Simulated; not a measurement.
# Cs4H8Mg5La3Au3, r2SCAN: a self-consistent calculation at fixed positions

Program: an electronic-structure code (development build), plane waves with its own PAW datasets. The cell is a stack of two films. It was generated, and needn't be a real material.

## Input

Lengths are in Å, energies in eV and positions fractional. Keys for the starting density, mixing and convergence are left out.

```yaml
crystal:
  lattice:
    - [7.922846, -0.014718, 0.112011]
    - [0.578706, 4.238155, 0.025417]
    - [0.223041, 0.063951, 15.795617]
  atoms:
    - { symbol: Cs, position: [0.821744, 0.174883, 0.203653] }
    - { symbol: Cs, position: [0.995896, 0.053256, 0.466709] }
    - { symbol: Cs, position: [0.142062, 0.449392, 0.023454] }
    - { symbol: Cs, position: [0.279214, 0.336707, 0.261454] }
    - { symbol: H, position: [0.501503, 0.246735, 0.109848] }
    - { symbol: H, position: [0.63784, 0.1899, 0.379938] }
    - { symbol: H, position: [0.543941, 0.721145, 0.232272] }
    - { symbol: H, position: [0.70882, 0.662371, 0.503115] }
    - { symbol: Mg, position: [0.491087, 0.763732, 0.106432] }
    - { symbol: Mg, position: [0.646546, 0.705066, 0.380314] }
    - { symbol: H, position: [0.247669, 0.891838, 0.148945] }
    - { symbol: H, position: [0.428966, 0.799183, 0.411508] }
    - { symbol: H, position: [0.743114, 0.611243, 0.074245] }
    - { symbol: H, position: [0.890773, 0.550465, 0.356531] }
    - { symbol: La, position: [0.514264, 0.868025, 0.590318] }
    - { symbol: La, position: [0.520792, 0.872418, 0.950109] }
    - { symbol: La, position: [0.931381, 0.889825, 0.773949] }
    - { symbol: Mg, position: [0.179969, 0.434554, 0.85946] }
    - { symbol: Mg, position: [0.138766, 0.410777, 0.662231] }
    - { symbol: Mg, position: [0.550633, 0.404599, 0.783662] }
    - { symbol: Au, position: [0.844152, 0.380672, 0.88839] }
    - { symbol: Au, position: [0.813, 0.357278, 0.612127] }
    - { symbol: Au, position: [0.326864, 0.869535, 0.775429] }
kpoints:
  mp_grid: { grid: [3, 4, 2], shift: [0.0, 0.0, 0.0] }
magnetization:
  spin_polarized: false
scf:
  occupations: { method: fermi_dirac }
  lower_state_search: "off"
hamiltonian:
  pseudopotentials: { kind: paw }
  xc: r2scan
basis:
  ecutwfc: 500
```

## Result

- Free energy: -90789.5607 eV per cell, -3947.3722 eV per atom (its zero depends on the PAW datasets)
- Energy extrapolated to zero smearing: -90789.4116 eV per cell
- Valence electrons: 184
- k-points at the start of the run: 14
- Spin: not polarised

Electrons near each atom are the smooth valence density's integral over a sphere (radii in Å: Cs 1.40, H 0.66, Mg 1.40, La 1.40, Au 1.40). The spheres may overlap, only waves up to 11 Å⁻¹ are summed, and the values aren't ionic charges.

| Atom | Electrons |
|---|---|
| Cs 1 | 6.71 |
| Cs 2 | 6.73 |
| Cs 3 | 6.77 |
| Cs 4 | 6.70 |
| H 5 | 0.63 |
| H 6 | 0.63 |
| H 7 | 0.64 |
| H 8 | 0.68 |
| Mg 9 | 9.13 |
| Mg 10 | 8.96 |
| H 11 | 0.64 |
| H 12 | 0.65 |
| H 13 | 0.62 |
| H 14 | 0.64 |
| La 15 | 8.13 |
| La 16 | 8.28 |
| La 17 | 8.28 |
| Mg 18 | 9.22 |
| Mg 19 | 8.91 |
| Mg 20 | 9.00 |
| Au 21 | 17.97 |
| Au 22 | 17.89 |
| Au 23 | 17.97 |

Long-wave Fourier components of the smooth valence density, as its integral over the cell times exp(-iG·r), in electrons:

| h k l | d, Å | Re | Im |
|---|---|---|---|
| 0 0 1 | 15.790 | 10.5 | 50.0 |
| 0 0 2 | 7.895 | -19.1 | 8.10 |
| 1 0 0 | 7.850 | -4.37 | 11.5 |
| 1 0 1 | 7.106 | -1.34 | -3.61 |
| 1 0 -1 | 6.955 | -10.3 | -24.2 |
| 1 0 2 | 5.643 | 3.48 | 20.9 |
| 1 0 -2 | 5.493 | 3.79 | 13.6 |
| 0 0 3 | 5.263 | -11.2 | 3.84 |
| 1 0 3 | 4.427 | -21.9 | 20.4 |
| 1 0 -3 | 4.318 | 21.3 | -16.0 |
| 0 1 0 | 4.239 | -20.4 | -3.54 |
| 0 1 1 | 4.103 | 2.45 | -9.44 |
| 0 1 -1 | 4.086 | -15.3 | 13.5 |
| 1 1 0 | 3.957 | -2.44 | -45.1 |

This state isn't known to be the ground state.
